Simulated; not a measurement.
# Pd2NdSi2, a composed functional: a self-consistent calculation at fixed positions

Program: an electronic-structure code (development build), plane waves with its own PAW datasets. The cell is strained, with displaced atoms. It was generated, and needn't be a real material.

## Input

Lengths are in Å, energies in eV and positions fractional. Keys for the starting density, mixing and convergence are left out.

```yaml
crystal:
  lattice:
    - [0.001056, 4.227447, -0.000977]
    - [4.225098, 0.001056, -0.00086]
    - [2.114089, 2.115402, -4.972914]
  atoms:
    - { symbol: Pd, position: [0.707096, 0.259037, 0.545784] }
    - { symbol: Pd, position: [0.273682, 0.723388, 0.510845] }
    - { symbol: Nd, position: [0.971056, 0.039249, 0.043478] }
    - { symbol: Si, position: [0.340511, 0.400353, 0.275349] }
    - { symbol: Si, position: [0.578104, 0.658391, 0.760532] }
kpoints:
  mp_grid: { grid: [5, 5, 4], shift: [0.0, 0.5, 0.0] }
magnetization:
  spin_polarized: false
scf:
  occupations: { method: fermi_dirac, width: 0.023 }
  lower_state_search: "off"
hamiltonian:
  pseudopotentials: { kind: paw }
  xc: { exchange: { slater: 0.89, rpbe: 0.11 }, correlation: pbe }
basis:
  ecutwfc: 420
```

## Result

- Free energy: -21933.4026 eV per cell, -4386.6805 eV per atom (its zero depends on the PAW datasets)
- Energy extrapolated to zero smearing: -21933.3704 eV per cell
- Valence electrons: 58
- k-points at the start of the run: 51
- Spin: not polarised

Electrons near each atom are the smooth valence density's integral over a sphere (radii in Å: Pd 1.40, Nd 1.40, Si 1.40). The spheres may overlap, only waves up to 11 Å⁻¹ are summed, and the values aren't ionic charges.

| Atom | Electrons |
|---|---|
| Pd 1 | 17.58 |
| Pd 2 | 17.68 |
| Nd 3 | 11.47 |
| Si 4 | 3.66 |
| Si 5 | 3.77 |

Long-wave Fourier components of the smooth valence density, as its integral over the cell times exp(-iG·r), in electrons:

| h k l | d, Å | Re | Im |
|---|---|---|---|
| 0 0 1 | 4.972 | -20.1 | 2.60 |
| 1 0 1 | 3.891 | 8.88 | -1.47 |
| 1 0 0 | 3.890 | 0.05 | 0.50 |
| 0 1 1 | 3.889 | 11.0 | -4.25 |
| 0 1 0 | 3.888 | 2.71 | -1.82 |
| 1 1 1 | 2.989 | -15.0 | -0.77 |
| 1 -1 0 | 2.988 | -14.3 | 3.50 |
| 1 0 2 | 2.609 | 6.13 | -1.92 |
| 0 1 2 | 2.608 | -1.81 | -2.19 |
| 1 0 -1 | 2.608 | 11.8 | 4.17 |
| 0 1 -1 | 2.607 | 6.26 | 0.05 |
| 1 1 2 | 2.562 | 23.4 | -7.65 |
| 1 1 0 | 2.561 | 24.9 | 1.98 |
| 1 -1 1 | 2.561 | 24.2 | -2.69 |

This state isn't known to be the ground state.
